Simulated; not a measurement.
# LuN2, PBE0: a self-consistent calculation at fixed positions

Program: an electronic-structure code (development build), plane waves with its own PAW datasets. The cell is a known structure type with other elements put in, then strained and with its atoms displaced. It was generated, and needn't be a real material.

## Input

Lengths are in Å, energies in eV and positions fractional. Keys for the starting density, mixing and convergence are left out.

```yaml
crystal:
  lattice:
    - [-1.491324, 2.52148, 0.030291]
    - [1.458483, 0.100967, 10.115609]
    - [1.428694, 2.485164, 0.029844]
  atoms:
    - { symbol: Lu, position: [0.908106, 0.998121, 0.883044] }
    - { symbol: "N", position: [0.27471, 0.183876, 0.23966] }
    - { symbol: "N", position: [0.17609, 0.780858, 0.344817] }
kpoints:
  mp_grid: { grid: [5, 1, 5], shift: [0, 0, 0] }
magnetization:
  spin_polarized: false
scf:
  occupations: { method: fermi_dirac }
hamiltonian:
  pseudopotentials: { kind: paw }
  xc: pbe0
basis:
  ecutwfc: 420
```

## Result

The hybrid ran on the mesh above. Its free energy and density were then corrected to a 7×2×7 mesh, by adding the change that a PBE run showed between the two meshes.

- Free energy: -15488.3156 eV per cell, -5162.7719 eV per atom (its zero depends on the PAW datasets)
- Valence electrons: 35
- k-points at the start of the run: 13
- Spin: not polarised

Electrons near each atom are the smooth valence density's integral over a sphere (radii in Å: Lu 1.40, N 1.02). The spheres may overlap, only waves up to 11 Å⁻¹ are summed, and the values aren't ionic charges.

| Atom | Electrons |
|---|---|
| Lu 1 | 23.13 |
| N 2 | 4.27 |
| N 3 | 4.13 |

Long-wave Fourier components of the smooth valence density, as its integral over the cell times exp(-iG·r), in electrons:

| h k l | d, Å | Re | Im |
|---|---|---|---|
| 0 1 0 | 10.114 | 26.7 | 0.57 |
| 0 2 0 | 5.057 | 14.4 | -1.11 |
| 0 3 0 | 3.371 | 13.0 | -1.15 |
| 1 0 0 | 2.533 | 13.7 | 3.25 |
| 0 4 0 | 2.528 | 16.8 | 1.53 |
| 1 -1 0 | 2.526 | 13.2 | 5.06 |
| 1 0 1 | 2.502 | -1.51 | 15.4 |
| 0 1 1 | 2.480 | 10.6 | 7.13 |
| 0 0 1 | 2.472 | 9.89 | 5.24 |
| 1 1 1 | 2.443 | 1.90 | 14.6 |
| 1 -1 1 | 2.416 | 2.47 | 14.7 |
| 1 1 0 | 2.394 | 12.3 | 8.11 |
| 1 -2 0 | 2.375 | 12.8 | 10.6 |
| 0 2 1 | 2.349 | 10.7 | 12.8 |

This state isn't known to be the ground state.
